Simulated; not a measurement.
# Yb2Au6, a composed functional: a self-consistent calculation at fixed positions

Program: an electronic-structure code (development build), plane waves with its own PAW datasets. The cell is strained, with displaced atoms. It was generated, and needn't be a real material.

## Input

Lengths are in Å, energies in eV and positions fractional. Keys for the starting density, mixing and convergence are left out.

```yaml
crystal:
  lattice:
    - [5.995418, 0.035489, 0.013355]
    - [0.029246, 4.711255, -0.016844]
    - [0.011339, -0.017354, 5.163547]
  atoms:
    - { symbol: Yb, position: [0.001411, 0.010887, 0.65467] }
    - { symbol: Yb, position: [0.499294, 0.510847, 0.348967] }
    - { symbol: Au, position: [0.239315, 0.011351, 0.151396] }
    - { symbol: Au, position: [0.744992, 0.992883, 0.152134] }
    - { symbol: Au, position: [0.743192, 0.485959, 0.851006] }
    - { symbol: Au, position: [0.249017, 0.497889, 0.845237] }
    - { symbol: Au, position: [0.998783, 0.500638, 0.346722] }
    - { symbol: Au, position: [0.497007, 0.995992, 0.655046] }
kpoints:
  mp_grid: { grid: [3, 4, 4], shift: [0.0, 0.5, 0.5] }
magnetization:
  spin_polarized: false
scf:
  occupations: { method: fermi_dirac }
  lower_state_search: "off"
hamiltonian:
  pseudopotentials: { kind: paw }
  xc:
    exchange: { pbe: { weight: 1.0, kappa: 0.763, mu: 0.2039 } }
    correlation: lyp
basis:
  ecutwfc: 420
```

## Result

- Free energy: -106179.6800 eV per cell, -13272.4600 eV per atom (its zero depends on the PAW datasets)
- Energy extrapolated to zero smearing: -106179.5277 eV per cell
- Valence electrons: 162
- k-points at the start of the run: 24
- Spin: not polarised

Electrons near each atom are the smooth valence density's integral over a sphere (radii in Å: Yb 1.40, Au 1.40). The spheres may overlap, only waves up to 11 Å⁻¹ are summed, and the values aren't ionic charges.

| Atom | Electrons |
|---|---|
| Yb 1 | 22.24 |
| Yb 2 | 22.24 |
| Au 3 | 17.97 |
| Au 4 | 17.96 |
| Au 5 | 17.97 |
| Au 6 | 17.97 |
| Au 7 | 17.97 |
| Au 8 | 17.97 |

Long-wave Fourier components of the smooth valence density, as the integral over the cell of the density times exp(-iG·r), in electrons:

| h k l | d, Å | Re | Im |
|---|---|---|---|
| 1 0 0 | 5.995 | -0.01 | -0.46 |
| 0 0 1 | 5.163 | -4.84 | 0.38 |
| 0 1 0 | 4.711 | 0.00 | -1.53 |
| 1 0 1 | 3.921 | 0.96 | 7.26 |
| 1 0 -1 | 3.904 | -0.54 | -6.05 |
| 1 1 0 | 3.726 | 9.61 | -3.18 |
| 1 -1 0 | 3.682 | 10.7 | 2.49 |
| 0 1 -1 | 3.492 | -2.09 | -9.08 |
| 0 1 1 | 3.468 | 3.04 | 6.61 |
| 1 1 -1 | 3.026 | -5.50 | -0.68 |
| 1 1 1 | 3.018 | -4.95 | 3.27 |
| 1 -1 1 | 3.010 | -4.86 | -3.21 |
| 2 0 0 | 2.998 | 9.64 | -2.99 |
| 1 -1 -1 | 2.986 | -4.57 | 0.12 |

This state isn't known to be the ground state.
